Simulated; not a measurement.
# S4CdAl2, r2SCAN: a self-consistent calculation at fixed positions

Program: an electronic-structure code (development build), plane waves with its own PAW datasets. The cell is disordered. It was generated, and needn't be a real material.

## Input

Lengths are in Å, energies in eV and positions fractional. Keys for the starting density, mixing and convergence are left out.

```yaml
crystal:
  lattice:
    - [5.513855, -0.072815, 0.141778]
    - [0.464284, 5.553494, -0.771521]
    - [-0.19351, -0.192045, 5.827996]
  atoms:
    - { symbol: S, position: [0.357194, 0.92724, 0.022465] }
    - { symbol: S, position: [0.028869, 0.56597, 0.316834] }
    - { symbol: S, position: [0.882299, 0.453951, 0.736219] }
    - { symbol: S, position: [0.021536, 0.066479, 0.39256] }
    - { symbol: Cd, position: [0.533653, 0.435631, 0.134737] }
    - { symbol: Al, position: [0.859249, 0.970048, 0.909306] }
    - { symbol: Al, position: [0.526122, 0.93614, 0.498106] }
kpoints:
  mp_grid: { grid: [3, 3, 3], shift: [0.0, 0.0, 0.5] }
magnetization:
  spin_polarized: false
scf:
  occupations: { method: fermi_dirac }
  lower_state_search: "off"
hamiltonian:
  pseudopotentials: { kind: paw }
  xc: r2scan
basis:
  ecutwfc: 500
```

## Result

- Free energy: -12969.1740 eV per cell, -1852.7391 eV per atom (its zero depends on the PAW datasets)
- Energy extrapolated to zero smearing: -12969.1087 eV per cell
- Valence electrons: 50
- k-points at the start of the run: 14
- Spin: not polarised

Electrons near each atom are the smooth valence density's integral over a sphere (radii in Å: S 1.32, Cd 1.40, Al 1.40). The spheres may overlap, only waves up to 11 Å⁻¹ are summed, and the values aren't ionic charges.

| Atom | Electrons |
|---|---|
| S 1 | 5.09 |
| S 2 | 4.97 |
| S 3 | 4.98 |
| S 4 | 4.99 |
| Cd 5 | 18.44 |
| Al 6 | 1.52 |
| Al 7 | 1.54 |

Long-wave Fourier components of the smooth valence density, as its integral over the cell times exp(-iG·r), in electrons:

| h k l | d, Å | Re | Im |
|---|---|---|---|
| 0 0 1 | 5.747 | 10.1 | -15.4 |
| 0 1 0 | 5.530 | -13.1 | -5.11 |
| 1 0 0 | 5.504 | -7.78 | 3.23 |
| 0 1 -1 | 4.379 | -4.40 | -10.5 |
| 1 1 0 | 4.036 | 12.1 | -3.19 |
| 1 0 1 | 3.984 | -17.4 | 9.33 |
| 1 0 -1 | 3.966 | -13.7 | -9.00 |
| 1 -1 0 | 3.779 | 5.83 | -10.6 |
| 0 1 1 | 3.681 | -10.0 | 5.86 |
| 1 1 -1 | 3.511 | 4.17 | 11.6 |
| 1 -1 1 | 3.348 | -0.45 | -17.0 |
| 1 1 1 | 3.128 | 12.4 | -10.5 |
| 1 -1 -1 | 2.996 | 9.75 | 2.83 |
| 0 0 2 | 2.874 | -2.39 | -9.73 |

This state isn't known to be the ground state.
